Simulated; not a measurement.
# In2Ga2O7, PBE: a self-consistent calculation at fixed positions

Program: an electronic-structure code (development build), plane waves with its own PAW datasets. The cell is a known structure type with other elements put in, then strained and with its atoms displaced. It was generated, and needn't be a real material.

## Input

Lengths are in Å, energies in eV and positions fractional. Keys for the starting density, mixing and convergence are left out.

```yaml
crystal:
  lattice:
    - [3.341166, 4.214295, 0.050217]
    - [3.281298, -4.16819, -0.04295]
    - [1.048447, -0.042341, -4.613888]
  atoms:
    - { symbol: In, position: [0.315849, 0.696112, 0.009055] }
    - { symbol: In, position: [0.691779, 0.312212, 0.984835] }
    - { symbol: Ga, position: [0.233786, 0.213197, 0.5854] }
    - { symbol: Ga, position: [0.780575, 0.808095, 0.406548] }
    - { symbol: O, position: [0.991574, 0.010409, 0.490164] }
    - { symbol: O, position: [0.401831, 0.403623, 0.262516] }
    - { symbol: O, position: [0.621415, 0.623277, 0.696098] }
    - { symbol: O, position: [0.397124, 0.100935, 0.768022] }
    - { symbol: O, position: [0.923196, 0.610953, 0.212475] }
    - { symbol: O, position: [0.618922, 0.925128, 0.208395] }
    - { symbol: O, position: [0.063741, 0.3953, 0.801702] }
kpoints:
  mp_grid: { grid: [4, 4, 4], shift: [0.0, 0.0, 0.5] }
magnetization:
  spin_polarized: false
scf:
  occupations: { method: fermi_dirac, width: 0.0194 }
  lower_state_search: "off"
hamiltonian:
  pseudopotentials: { kind: paw }
  xc: pbe
total_charge: -2
basis:
  ecutwfc: 420
```

## Result

- Free energy: -22705.1684 eV per cell, -2064.1062 eV per atom (its zero depends on the PAW datasets)
- Energy extrapolated to zero smearing: -22705.1684 eV per cell
- Valence electrons: 96
- k-points at the start of the run: 32
- Spin: not polarised

Electrons near each atom are the smooth valence density's integral over a sphere (radii in Å: In 1.40, Ga 1.40, O 0.95). The spheres may overlap, only waves up to 11 Å⁻¹ are summed, and the values aren't ionic charges.

| Atom | Electrons |
|---|---|
| In 1 | 11.84 |
| In 2 | 11.97 |
| Ga 3 | 16.17 |
| Ga 4 | 17.40 |
| O 5 | 6.23 |
| O 6 | 5.95 |
| O 7 | 6.02 |
| O 8 | 6.13 |
| O 9 | 5.84 |
| O 10 | 6.08 |
| O 11 | 5.83 |

Long-wave Fourier components of the smooth valence density, as its integral over the cell times exp(-iG·r), in electrons:

| h k l | d, Å | Re | Im |
|---|---|---|---|
| 1 0 0 | 5.162 | -6.00 | 1.85 |
| 0 1 0 | 5.070 | -3.14 | -0.47 |
| 0 0 1 | 4.614 | -1.14 | -0.70 |
| 1 -1 0 | 4.190 | 14.8 | 0.79 |
| 0 1 1 | 3.782 | 1.09 | -0.70 |
| 1 0 1 | 3.758 | 1.96 | -0.93 |
| 1 1 0 | 3.229 | -13.0 | 1.78 |
| 1 0 -1 | 3.192 | -23.3 | 0.41 |
| 1 -1 -1 | 3.136 | -38.0 | 1.33 |
| 0 1 -1 | 3.134 | -29.0 | 0.96 |
| 1 -1 1 | 3.069 | -31.7 | -1.25 |
| 1 1 1 | 2.972 | 35.5 | -2.40 |
| 2 -1 0 | 2.582 | 6.54 | 0.89 |
| 2 0 0 | 2.581 | -12.7 | 2.35 |

This state isn't known to be the ground state.
